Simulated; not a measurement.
# In2Sb4S8Ta2, PBE: a self-consistent calculation at fixed positions

Program: an electronic-structure code (development build), plane waves with its own PAW datasets. The cell is a known structure type with other elements put in, at an estimated volume. It was generated, and needn't be a real material.

## Input

Lengths are in Å, energies in eV and positions fractional. Keys for the starting density, mixing and convergence are left out.

```yaml
crystal:
  lattice:
    - [0.0, 3.788918, 0.0]
    - [9.775742, -1.894459, 0.0]
    - [-4.516189, 1.894459, -9.996762]
  atoms:
    - { symbol: In, position: [0.16236, 0.88522, 0.5605] }
    - { symbol: In, position: [0.83764, 0.11478, 0.4395] }
    - { symbol: Sb, position: [0.45245, 0.68286, 0.77796] }
    - { symbol: Sb, position: [0.54755, 0.31714, 0.22204] }
    - { symbol: Sb, position: [0.79851, 0.69173, 0.09471] }
    - { symbol: Sb, position: [0.20149, 0.30827, 0.90529] }
    - { symbol: S, position: [0.18214, 0.49788, 0.1336] }
    - { symbol: S, position: [0.81786, 0.50212, 0.8664] }
    - { symbol: S, position: [0.40261, 0.82457, 0.01935] }
    - { symbol: S, position: [0.59739, 0.17543, 0.98065] }
    - { symbol: S, position: [0.03729, 0.85728, 0.7827] }
    - { symbol: S, position: [0.96271, 0.14272, 0.2173] }
    - { symbol: Ta, position: [0.60543, 0.68056, 0.4697] }
    - { symbol: Ta, position: [0.39457, 0.31944, 0.5303] }
    - { symbol: S, position: [0.28816, 0.92494, 0.34862] }
    - { symbol: S, position: [0.71184, 0.07506, 0.65138] }
kpoints:
  mp_grid: { grid: [5, 2, 2], shift: [0.0, 0.5, 0.0] }
magnetization:
  spin_polarized: false
scf:
  occupations: { method: fermi_dirac }
  lower_state_search: "off"
hamiltonian:
  pseudopotentials: { kind: paw }
  xc: pbe
basis:
  ecutwfc: 420
```

## Result

- Free energy: -64205.7572 eV per cell, -4012.8598 eV per atom (its zero depends on the PAW datasets)
- Energy extrapolated to zero smearing: -64205.4977 eV per cell
- Valence electrons: 160
- k-points at the start of the run: 10
- Spin: not polarised

Electrons near each atom are the smooth valence density's integral over a sphere (radii in Å: In 1.40, Sb 1.40, S 1.32, Ta 1.40). The spheres may overlap, only waves up to 11 Å⁻¹ are summed, and the values aren't ionic charges.

| Atom | Electrons |
|---|---|
| In 1 | 11.85 |
| In 2 | 11.85 |
| Sb 3 | 13.05 |
| Sb 4 | 13.05 |
| Sb 5 | 13.01 |
| Sb 6 | 13.01 |
| S 7 | 5.35 |
| S 8 | 5.35 |
| S 9 | 5.36 |
| S 10 | 5.36 |
| S 11 | 5.33 |
| S 12 | 5.33 |
| Ta 13 | 10.89 |
| Ta 14 | 10.89 |
| S 15 | 5.33 |
| S 16 | 5.33 |

Long-wave Fourier components of the smooth valence density, as its integral over the cell times exp(-iG·r), in electrons:

| h k l | d, Å | Re | Im |
|---|---|---|---|
| 0 0 1 | 9.997 | -3.84 | 0.00 |
| 0 1 0 | 8.909 | -2.62 | 0.00 |
| 0 1 -1 | 8.651 | -8.29 | 0.00 |
| 0 1 1 | 5.603 | -35.2 | 0.00 |
| 0 1 -2 | 5.413 | -4.61 | 0.00 |
| 0 0 2 | 4.998 | 16.4 | 0.00 |
| 0 2 -1 | 4.885 | -6.73 | 0.00 |
| 0 2 0 | 4.454 | -34.7 | 0.00 |
| 0 2 -2 | 4.326 | -9.18 | 0.00 |
| 0 1 2 | 3.750 | 16.8 | 0.00 |
| 1 0 0 | 3.701 | -14.4 | 0.00 |
| 1 -1 1 | 3.701 | -14.4 | 0.00 |
| 0 1 -3 | 3.653 | -21.0 | 0.00 |
| 1 0 1 | 3.589 | 18.7 | 0.00 |

This state isn't known to be the ground state.
